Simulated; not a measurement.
# I2NC4H3, PBE: a self-consistent calculation at fixed positions

Program: an electronic-structure code (development build), plane waves with its own PAW datasets. The cell is a crystal's, with a point defect. It was generated, and needn't be a real material.

## Input

Lengths are in Å, energies in eV and positions fractional. Keys for the starting density, mixing and convergence are left out.

```yaml
crystal:
  lattice:
    - [-3.4239, 0.005712, 3.15648]
    - [3.431222, 0.00579, 3.164519]
    - [0.003759, 8.719173, 3.17629]
  atoms:
    - { symbol: I, position: [0.028286, 0.019554, 0.657448] }
    - { symbol: I, position: [0.669357, 0.684496, 0.339433] }
    - { symbol: "N", position: [0.788461, 0.792423, 0.000146] }
    - { symbol: C, position: [0.743607, 0.744805, 0.867444] }
    - { symbol: C, position: [0.603476, 0.606568, 0.133077] }
    - { symbol: C, position: [0.376525, 0.378099, 0.142031] }
    - { symbol: H, position: [0.491826, 0.494587, 0.744487] }
    - { symbol: H, position: [0.244221, 0.241248, 0.252129] }
    - { symbol: C, position: [0.346308, 0.347739, 0.99887] }
    - { symbol: H, position: [0.169408, 0.17044, 0.001387] }
kpoints:
  mp_grid: { grid: [4, 4, 2], shift: [0.5, 0.5, 0.5] }
magnetization:
  spin_polarized: false
scf:
  occupations: { method: fermi_dirac }
  lower_state_search: "off"
hamiltonian:
  pseudopotentials: { kind: paw }
  xc: pbe
basis:
  ecutwfc: 420
```

## Result

- Free energy: -16451.7488 eV per cell, -1645.1749 eV per atom (its zero depends on the PAW datasets)
- Energy extrapolated to zero smearing: -16451.6331 eV per cell
- Valence electrons: 58
- k-points at the start of the run: 16
- Spin: not polarised

Electrons near each atom are the smooth valence density's integral over a sphere (radii in Å: I 1.40, N 1.02, C 1.06, H 0.66). The spheres may overlap, only waves up to 11 Å⁻¹ are summed, and the values aren't ionic charges.

| Atom | Electrons |
|---|---|
| I 1 | 15.03 |
| I 2 | 15.11 |
| N 3 | 5.33 |
| C 4 | 3.92 |
| C 5 | 4.48 |
| C 6 | 4.63 |
| H 7 | 0.43 |
| H 8 | 0.86 |
| C 9 | 3.96 |
| H 10 | 0.82 |

Long-wave Fourier components of the smooth valence density, as its integral over the cell times exp(-iG·r), in electrons:

| h k l | d, Å | Re | Im |
|---|---|---|---|
| 0 0 1 | 8.713 | -0.33 | -3.04 |
| 0 1 1 | 4.498 | 0.62 | 15.0 |
| 0 1 0 | 4.492 | 1.93 | 13.1 |
| 1 0 1 | 4.488 | 1.25 | 16.5 |
| 1 0 0 | 4.482 | 0.59 | 11.8 |
| 0 0 2 | 4.357 | -5.61 | -3.20 |
| 0 1 2 | 3.636 | -15.2 | -13.4 |
| 1 0 2 | 3.631 | -15.0 | -13.7 |
| 0 1 -1 | 3.627 | -14.1 | -18.3 |
| 1 0 -1 | 3.622 | -13.6 | -18.5 |
| 1 -1 0 | 3.428 | 37.9 | 0.66 |
| 1 -1 -1 | 3.190 | -1.52 | 2.02 |
| 1 -1 1 | 3.190 | 1.17 | -2.11 |
| 1 1 1 | 3.160 | -11.7 | 22.3 |

This state isn't known to be the ground state.
